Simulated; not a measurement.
# HoO6C3H3, a composed functional +U: a self-consistent calculation at fixed positions

Program: an electronic-structure code (development build), plane waves with its own PAW datasets. The cell is a known structure type with other elements put in, then strained and with its atoms displaced. It was generated, and needn't be a real material.

## Input

Lengths are in Å, energies in eV and positions fractional. Keys for the starting density, mixing and convergence are left out.

```yaml
crystal:
  lattice:
    - [5.262206, 3.038652, 1.35295]
    - [-5.292526, 3.082071, 1.373485]
    - [0.022442, -6.099703, 1.31577]
  atoms:
    - { symbol: Ho, position: [0.796226, 0.803671, 0.802238] }
    - { symbol: O, position: [0.209731, 0.198681, 0.45052] }
    - { symbol: O, position: [0.46447, 0.221674, 0.214598] }
    - { symbol: O, position: [0.234605, 0.475697, 0.220342] }
    - { symbol: O, position: [0.885426, 0.50124, 0.903862] }
    - { symbol: O, position: [0.939382, 0.936953, 0.531901] }
    - { symbol: O, position: [0.473858, 0.887977, 0.897039] }
    - { symbol: C, position: [0.205071, 0.62928, 0.197558] }
    - { symbol: C, position: [0.189887, 0.187274, 0.649154] }
    - { symbol: C, position: [0.636806, 0.167096, 0.175138] }
    - { symbol: H, position: [0.418184, 0.933152, 0.424285] }
    - { symbol: H, position: [0.385614, 0.39909, 0.892584] }
    - { symbol: H, position: [0.953589, 0.413601, 0.416096] }
kpoints:
  mp_grid: { grid: [5, 5, 5], shift: [0.0, 0.5, 0.5] }
magnetization:
  spin_polarized: false
scf:
  occupations: { method: methfessel_paxton, width: 0.1123 }
hamiltonian:
  pseudopotentials: { kind: paw }
  xc: { exchange: { pbe: 0.76, rpbe: 0.24 }, correlation: pbe }
  hubbard:
    projectors: all-electron-ortho-atomic
    sites: [{ species: Ho, l: f, u: 5.15, j: 0.89 }]
basis:
  ecutwfc: 420
```

## Result

- Free energy: -15525.3776 eV per cell, -1194.2598 eV per atom (its zero depends on the PAW datasets)
- Energy extrapolated to zero smearing: -15525.3765 eV per cell
- Valence electrons: 72
- k-points at the start of the run: 63
- Spin: not polarised

Electrons near each atom are the smooth valence density's integral over a sphere (radii in Å: Ho 1.40, O 0.95, C 1.06, H 0.66). The spheres may overlap, only waves up to 11 Å⁻¹ are summed, and the values aren't ionic charges.

| Atom | Electrons |
|---|---|
| Ho 1 | 18.65 |
| O 2 | 5.89 |
| O 3 | 5.86 |
| O 4 | 6.23 |
| O 5 | 5.66 |
| O 6 | 6.10 |
| O 7 | 6.05 |
| C 8 | 5.61 |
| C 9 | 5.95 |
| C 10 | 5.49 |
| H 11 | 0.83 |
| H 12 | 1.16 |
| H 13 | 0.79 |

Eigenvalues of the Hubbard occupation matrices (for one spin):

- Ho 1 4f: 0.03 0.12 1.00 1.00 1.00 1.00 1.00

Long-wave Fourier components of the smooth valence density, as its integral over the cell times exp(-iG·r), in electrons:

| h k l | d, Å | Re | Im |
|---|---|---|---|
| 0 1 -1 | 5.304 | 15.6 | -0.17 |
| 1 -1 0 | 5.277 | 16.7 | 0.33 |
| 1 0 -1 | 5.267 | 15.5 | 0.41 |
| 0 1 0 | 3.711 | 5.87 | 5.88 |
| 1 0 0 | 3.697 | 4.15 | 4.53 |
| 0 0 1 | 3.684 | 5.08 | 7.07 |
| 1 -2 1 | 3.059 | -0.83 | -0.78 |
| 1 1 -2 | 3.053 | -0.84 | -2.36 |
| 1 1 -1 | 3.046 | -13.2 | 14.2 |
| 2 -1 -1 | 3.038 | 2.98 | 2.18 |
| 1 -1 -1 | 3.021 | -11.3 | -14.2 |
| 1 -1 1 | 3.020 | -10.8 | 13.9 |
| 0 2 -2 | 2.652 | 21.7 | 0.72 |
| 0 2 -1 | 2.648 | 14.0 | 9.25 |

This state isn't known to be the ground state.
